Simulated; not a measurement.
# Ce6C3B2Br2I, PBE: a self-consistent calculation at fixed positions

Program: an electronic-structure code (development build), plane waves with its own PAW datasets. The cell is a crystal's, with a point defect. It was generated, and needn't be a real material.

## Input

Lengths are in Å, energies in eV and positions fractional. Keys for the starting density, mixing and convergence are left out.

```yaml
crystal:
  lattice:
    - [8.694363, 0.037629, 0.104426]
    - [0.01675, 3.911146, -0.024119]
    - [-3.843419, -0.076593, 9.812796]
  atoms:
    - { symbol: Ce, position: [0.380003, 0.494601, 0.221692] }
    - { symbol: Ce, position: [0.62346, 0.494047, 0.778313] }
    - { symbol: Ce, position: [0.279452, 0.998814, 0.482892] }
    - { symbol: Ce, position: [0.718632, 0.003222, 0.520626] }
    - { symbol: C, position: [0.504395, 0.497755, 0.503465] }
    - { symbol: B, position: [0.082048, 0.997721, 0.058894] }
    - { symbol: B, position: [0.904656, 0.982236, 0.933773] }
    - { symbol: Br, position: [0.655837, 0.004672, 0.190472] }
    - { symbol: I, position: [0.357579, 0.9915, 0.816939] }
    - { symbol: Br, position: [0.003864, 0.482153, 0.499585] }
    - { symbol: Ce, position: [0.938005, 0.494149, 0.162569] }
    - { symbol: Ce, position: [0.05782, 0.50464, 0.839131] }
    - { symbol: C, position: [0.159964, 0.988153, 0.214199] }
    - { symbol: C, position: [0.828075, 0.004122, 0.772669] }
kpoints:
  mp_grid: { grid: [3, 5, 2], shift: [0.5, 0.5, 0.5] }
magnetization:
  spin_polarized: false
scf:
  occupations: { method: fermi_dirac }
  lower_state_search: "off"
hamiltonian:
  pseudopotentials: { kind: paw }
  xc: pbe
basis:
  ecutwfc: 420
```

## Result

- Free energy: -53607.3660 eV per cell, -3829.0976 eV per atom (its zero depends on the PAW datasets)
- Energy extrapolated to zero smearing: -53606.6755 eV per cell
- Valence electrons: 121
- k-points at the start of the run: 15
- Spin: not polarised

Electrons near each atom are the smooth valence density's integral over a sphere (radii in Å: Ce 1.40, C 1.06, B 1.15, Br 1.40, I 1.40). The spheres may overlap, only waves up to 11 Å⁻¹ are summed, and the values aren't ionic charges.

| Atom | Electrons |
|---|---|
| Ce 1 | 9.30 |
| Ce 2 | 9.34 |
| Ce 3 | 9.31 |
| Ce 4 | 9.34 |
| C 5 | 3.48 |
| B 6 | 3.26 |
| B 7 | 3.18 |
| Br 8 | 6.11 |
| I 9 | 15.19 |
| Br 10 | 6.12 |
| Ce 11 | 9.33 |
| Ce 12 | 9.35 |
| C 13 | 3.81 |
| C 14 | 3.80 |

Long-wave Fourier components of the smooth valence density, as its integral over the cell times exp(-iG·r), in electrons:

| h k l | d, Å | Re | Im |
|---|---|---|---|
| 0 0 1 | 9.858 | -1.08 | 9.11 |
| 1 0 0 | 8.134 | -2.04 | -6.37 |
| 1 0 -1 | 7.764 | 10.6 | 2.90 |
| 1 0 1 | 5.406 | 6.38 | -8.30 |
| 1 0 -2 | 5.087 | -2.11 | 7.79 |
| 0 0 2 | 4.929 | -14.1 | 6.03 |
| 2 0 -1 | 4.339 | 9.80 | 5.76 |
| 2 0 0 | 4.067 | -0.31 | 7.82 |
| 0 1 0 | 3.911 | 6.12 | -0.19 |
| 2 0 -2 | 3.882 | 2.22 | -5.09 |
| 1 0 2 | 3.678 | 17.9 | -0.64 |
| 0 1 -1 | 3.651 | -2.45 | -6.41 |
| 0 1 1 | 3.620 | -3.93 | 8.23 |
| 1 1 0 | 3.530 | -7.96 | -6.01 |

This state isn't known to be the ground state.
